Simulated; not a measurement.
# Nb8Eu4, r2SCAN: a self-consistent calculation at fixed positions

Program: an electronic-structure code (development build), plane waves with its own PAW datasets. The cell is a known structure type with other elements put in, then strained and with its atoms displaced. It was generated, and needn't be a real material.

## Input

Lengths are in Å, energies in eV and positions fractional. Keys for the starting density, mixing and convergence are left out.

```yaml
crystal:
  lattice:
    - [6.688987, -0.019471, -0.025923]
    - [-3.361356, 5.751008, 0.038609]
    - [-0.042001, 0.047984, 10.73874]
  atoms:
    - { symbol: Nb, position: [0.840484, 0.720714, 0.251492] }
    - { symbol: Nb, position: [0.167963, 0.811594, 0.763162] }
    - { symbol: Nb, position: [0.354856, 0.181042, 0.242159] }
    - { symbol: Nb, position: [0.136055, 0.321633, 0.756877] }
    - { symbol: Nb, position: [0.848371, 0.199519, 0.251983] }
    - { symbol: Nb, position: [0.701984, 0.84868, 0.754463] }
    - { symbol: Eu, position: [0.29373, 0.662021, 0.068183] }
    - { symbol: Eu, position: [0.688693, 0.321108, 0.564222] }
    - { symbol: Eu, position: [0.355701, 0.692174, 0.420251] }
    - { symbol: Eu, position: [0.663095, 0.335146, 0.947756] }
    - { symbol: Nb, position: [0.035575, 0.0275, 0.995657] }
    - { symbol: Nb, position: [0.001061, 0.020667, 0.493029] }
kpoints:
  mp_grid: { grid: [3, 3, 2], shift: [0.5, 0.0, 0.5] }
magnetization:
  spin_polarized: false
scf:
  occupations: { method: fermi_dirac }
  lower_state_search: standard
hamiltonian:
  pseudopotentials: { kind: paw }
  xc: r2scan
basis:
  ecutwfc: 500
```

## Result

- Free energy: -71584.8546 eV per cell, -5965.4046 eV per atom (its zero depends on the PAW datasets)
- Energy extrapolated to zero smearing: -71584.2281 eV per cell
- Valence electrons: 172
- k-points at the start of the run: 9
- Spin: not polarised

Electrons near each atom are the smooth valence density's integral over a sphere (radii in Å: Nb 1.40, Eu 1.40). The spheres may overlap, only waves up to 11 Å⁻¹ are summed, and the values aren't ionic charges.

| Atom | Electrons |
|---|---|
| Nb 1 | 10.89 |
| Nb 2 | 10.87 |
| Nb 3 | 10.88 |
| Nb 4 | 10.92 |
| Nb 5 | 10.89 |
| Nb 6 | 10.89 |
| Eu 7 | 14.55 |
| Eu 8 | 14.54 |
| Eu 9 | 14.54 |
| Eu 10 | 14.54 |
| Nb 11 | 10.91 |
| Nb 12 | 10.87 |

Long-wave Fourier components of the smooth valence density, as its integral over the cell times exp(-iG·r), in electrons:

| h k l | d, Å | Re | Im |
|---|---|---|---|
| 0 0 1 | 10.738 | 3.21 | -3.16 |
| 1 -1 0 | 5.794 | -1.18 | 2.16 |
| 1 0 0 | 5.765 | 10.7 | 0.14 |
| 0 1 0 | 5.741 | 7.07 | -3.29 |
| 0 0 2 | 5.369 | -4.72 | 3.84 |
| 1 -1 -1 | 5.123 | 0.14 | -4.63 |
| 1 0 -1 | 5.084 | 5.34 | -11.4 |
| 0 1 1 | 5.082 | -1.06 | -0.41 |
| 1 -1 1 | 5.075 | 0.43 | -6.38 |
| 1 0 1 | 5.075 | -1.50 | -2.02 |
| 0 1 -1 | 5.044 | -4.86 | -0.94 |
| 1 -1 -2 | 3.960 | -6.87 | -7.81 |
| 0 1 2 | 3.939 | -11.5 | -2.55 |
| 1 0 -2 | 3.933 | -10.0 | 0.35 |

This state isn't known to be the ground state.
